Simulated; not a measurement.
# Na6Al2P4, a composed functional: a self-consistent calculation at fixed positions

Program: an electronic-structure code (development build), plane waves with its own PAW datasets. The cell is a slab in vacuum. It was generated, and needn't be a real material.

## Input

Lengths are in Å, energies in eV and positions fractional. Keys for the starting density, mixing and convergence are left out.

```yaml
crystal:
  lattice:
    - [5.95746, 0.0, 0.0]
    - [-0.182841, -6.57584, 0.0]
    - [0.0, 0.0, 22.30220894]
  atoms:
    - { symbol: Na, position: [0.168675, 0.562154, 0.38691906] }
    - { symbol: Na, position: [0.706714, 0.555725, 0.38740148] }
    - { symbol: Al, position: [0.177046, 0.041597, 0.38112817] }
    - { symbol: Al, position: [0.737015, 0.032837, 0.38373434] }
    - { symbol: P, position: [0.949528, 0.87174, 0.44199283] }
    - { symbol: P, position: [0.440544, 0.738573, 0.61887183] }
    - { symbol: P, position: [0.952074, 0.340439, 0.61773986] }
    - { symbol: P, position: [0.43917, 0.234595, 0.44059821] }
    - { symbol: Na, position: [0.943639, 0.743365, 0.56527839] }
    - { symbol: Na, position: [0.461532, 0.86437, 0.49921056] }
    - { symbol: Na, position: [0.948035, 0.261677, 0.4896607] }
    - { symbol: Na, position: [0.425848, 0.371448, 0.5630677] }
kpoints:
  mp_grid: { grid: [3, 3, 1], shift: [0.5, 0.0, 0.0] }
magnetization:
  spin_polarized: false
scf:
  occupations: { method: fermi_dirac }
  lower_state_search: "off"
hamiltonian:
  pseudopotentials: { kind: paw }
  xc:
    exchange: { pbe: { weight: 1.0, kappa: 0.844, mu: 0.2674 } }
    correlation: lyp
efield:
  axis: 3
  dipole_correction: true
  amplitude: -0.002
basis:
  ecutwfc: 420
```

## Result

- Free energy: -13110.1645 eV per cell, -1092.5137 eV per atom (its zero depends on the PAW datasets)
- Energy extrapolated to zero smearing: -13110.0069 eV per cell
- Valence electrons: 80
- k-points at the start of the run: 5
- Spin: not polarised

Electrons near each atom are the smooth valence density's integral over a sphere (radii in Å: Na 1.40, Al 1.40, P 1.39). The spheres may overlap, only waves up to 11 Å⁻¹ are summed, and the values aren't ionic charges.

| Atom | Electrons |
|---|---|
| Na 1 | 8.30 |
| Na 2 | 8.31 |
| Al 3 | 2.22 |
| Al 4 | 2.23 |
| P 5 | 4.86 |
| P 6 | 3.95 |
| P 7 | 3.92 |
| P 8 | 4.51 |
| Na 9 | 8.25 |
| Na 10 | 8.33 |
| Na 11 | 8.33 |
| Na 12 | 8.29 |

Long-wave Fourier components of the smooth valence density, as the integral over the cell of the density times exp(-iG·r), in electrons:

| h k l | d, Å | Re | Im |
|---|---|---|---|
| 0 0 1 | 22.302 | -68.4 | -5.94 |
| 0 0 2 | 11.151 | 40.0 | 8.08 |
| 0 0 3 | 7.434 | -9.48 | -4.98 |
| 0 1 0 | 6.576 | -11.4 | 4.61 |
| 0 1 1 | 6.307 | 8.77 | -1.40 |
| 0 1 -1 | 6.307 | 7.29 | -4.96 |
| 1 0 0 | 5.955 | 2.80 | 0.21 |
| 1 0 1 | 5.754 | -0.97 | -1.98 |
| 1 0 -1 | 5.754 | -3.17 | 1.64 |
| 0 1 2 | 5.664 | -0.10 | -2.70 |
| 0 1 -2 | 5.664 | 1.26 | 1.86 |
| 0 0 4 | 5.576 | -10.4 | -1.83 |
| 1 0 2 | 5.253 | -1.51 | 2.83 |
| 1 0 -2 | 5.253 | 2.09 | -2.73 |

This state isn't known to be the ground state.
